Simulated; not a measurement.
# Mg2Sb2Tb, LDA: a self-consistent calculation at fixed positions

Program: an electronic-structure code (development build), plane waves with its own PAW datasets. The cell is a known structure type with other elements put in, then strained and with its atoms displaced. It was generated, and needn't be a real material.

## Input

Lengths are in Å, energies in eV and positions fractional. Keys for the starting density, mixing and convergence are left out.

```yaml
crystal:
  lattice:
    - [4.388999, 0.045763, -0.04027]
    - [-2.154868, 3.976492, -0.011965]
    - [-0.066251, -0.06098, 7.308587]
  atoms:
    - { symbol: Mg, position: [0.323374, 0.679413, 0.665468] }
    - { symbol: Mg, position: [0.675719, 0.317968, 0.355057] }
    - { symbol: Sb, position: [0.62627, 0.292855, 0.717735] }
    - { symbol: Sb, position: [0.379907, 0.715448, 0.247647] }
    - { symbol: Tb, position: [0.006412, 0.980847, 0.971407] }
kpoints:
  mp_grid: { grid: [5, 5, 3], shift: [0.0, 0.0, 0.5] }
magnetization:
  spin_polarized: false
scf:
  occupations: { method: fermi_dirac }
  lower_state_search: "off"
hamiltonian:
  pseudopotentials: { kind: paw }
  xc: lda
basis:
  ecutwfc: 420
```

## Result

- Free energy: -26206.7168 eV per cell, -5241.3434 eV per atom (its zero depends on the PAW datasets)
- Energy extrapolated to zero smearing: -26206.2690 eV per cell
- Valence electrons: 69
- k-points at the start of the run: 38
- Spin: not polarised

Electrons near each atom are the smooth valence density's integral over a sphere (radii in Å: Mg 1.40, Sb 1.40, Tb 1.40). The spheres may overlap, only waves up to 11 Å⁻¹ are summed, and the values aren't ionic charges.

| Atom | Electrons |
|---|---|
| Mg 1 | 9.17 |
| Mg 2 | 9.13 |
| Sb 3 | 13.48 |
| Sb 4 | 13.36 |
| Tb 5 | 16.87 |

Long-wave Fourier components of the smooth valence density, as its integral over the cell times exp(-iG·r), in electrons:

| h k l | d, Å | Re | Im |
|---|---|---|---|
| 0 0 1 | 7.307 | 4.01 | 3.42 |
| 0 1 0 | 3.998 | 1.93 | 1.78 |
| 1 0 0 | 3.880 | -8.73 | -0.28 |
| 1 -1 0 | 3.814 | -7.07 | -2.22 |
| 0 0 2 | 3.654 | -13.1 | 1.05 |
| 0 1 -1 | 3.532 | 8.91 | 2.91 |
| 0 1 1 | 3.484 | 24.4 | 5.93 |
| 1 0 -1 | 3.461 | 20.3 | -5.28 |
| 1 0 1 | 3.393 | 15.0 | -0.27 |
| 1 -1 -1 | 3.393 | 10.9 | -1.73 |
| 1 -1 1 | 3.370 | 25.8 | 2.61 |
| 0 1 -2 | 2.719 | 7.91 | -5.50 |
| 1 0 -2 | 2.692 | 32.1 | -4.58 |
| 0 1 2 | 2.676 | 23.6 | 3.49 |

This state isn't known to be the ground state.
